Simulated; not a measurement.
# Mo2P8, PBE: a self-consistent calculation at fixed positions

Program: an electronic-structure code (development build), plane waves with its own PAW datasets. The cell is strained, with displaced atoms. It was generated, and needn't be a real material.

## Input

Lengths are in Å, energies in eV and positions fractional. Keys for the starting density, mixing and convergence are left out.

```yaml
crystal:
  lattice:
    - [5.323908, 0.053337, 0.073895]
    - [2.606042, -5.601137, 0.169808]
    - [1.979981, 0.15052, -5.4896]
  atoms:
    - { symbol: Mo, position: [0.067693, 0.865213, 0.744146] }
    - { symbol: Mo, position: [0.932016, 0.125989, 0.243651] }
    - { symbol: P, position: [0.361309, 0.828237, 0.324124] }
    - { symbol: P, position: [0.805804, 0.824626, 0.173493] }
    - { symbol: P, position: [0.634578, 0.174795, 0.683] }
    - { symbol: P, position: [0.181761, 0.181487, 0.828461] }
    - { symbol: P, position: [0.504193, 0.560669, 0.807462] }
    - { symbol: P, position: [0.946003, 0.558326, 0.689005] }
    - { symbol: P, position: [0.504813, 0.447632, 0.186599] }
    - { symbol: P, position: [0.043992, 0.449933, 0.313839] }
kpoints:
  mp_grid: { grid: [4, 3, 3], shift: [0.5, 0.0, 0.0] }
magnetization:
  spin_polarized: false
scf:
  occupations: { method: methfessel_paxton, width: 0.2838 }
  lower_state_search: "off"
hamiltonian:
  pseudopotentials: { kind: paw }
  xc: pbe
basis:
  ecutwfc: 420
```

## Result

- Free energy: -15960.5520 eV per cell, -1596.0552 eV per atom (its zero depends on the PAW datasets)
- Energy extrapolated to zero smearing: -15960.5530 eV per cell
- Valence electrons: 68
- k-points at the start of the run: 18
- Spin: not polarised

Electrons near each atom are the smooth valence density's integral over a sphere (radii in Å: Mo 1.40, P 1.39). The spheres may overlap, only waves up to 11 Å⁻¹ are summed, and the values aren't ionic charges.

| Atom | Electrons |
|---|---|
| Mo 1 | 13.06 |
| Mo 2 | 13.03 |
| P 3 | 4.88 |
| P 4 | 4.86 |
| P 5 | 4.78 |
| P 6 | 4.81 |
| P 7 | 4.88 |
| P 8 | 5.01 |
| P 9 | 4.83 |
| P 10 | 4.86 |

Long-wave Fourier components of the smooth valence density, as its integral over the cell times exp(-iG·r), in electrons:

| h k l | d, Å | Re | Im |
|---|---|---|---|
| 0 1 0 | 5.622 | 8.76 | 0.71 |
| 0 0 1 | 5.512 | 0.23 | 0.12 |
| 1 0 0 | 4.599 | 17.4 | 0.42 |
| 1 1 0 | 4.589 | 17.4 | 0.14 |
| 1 0 1 | 4.258 | 6.03 | 0.50 |
| 1 1 1 | 4.136 | -5.58 | -0.53 |
| 0 1 -1 | 4.033 | 9.25 | -0.24 |
| 0 1 1 | 3.846 | -8.81 | -1.16 |
| 1 1 -1 | 3.126 | 6.81 | -0.08 |
| 1 0 -1 | 3.083 | -7.04 | 0.31 |
| 1 -1 0 | 3.010 | 5.39 | -0.19 |
| 1 2 0 | 3.002 | 5.99 | 0.43 |
| 1 -1 1 | 2.947 | 21.2 | 0.42 |
| 1 2 1 | 2.828 | -19.8 | -1.08 |

This state isn't known to be the ground state.
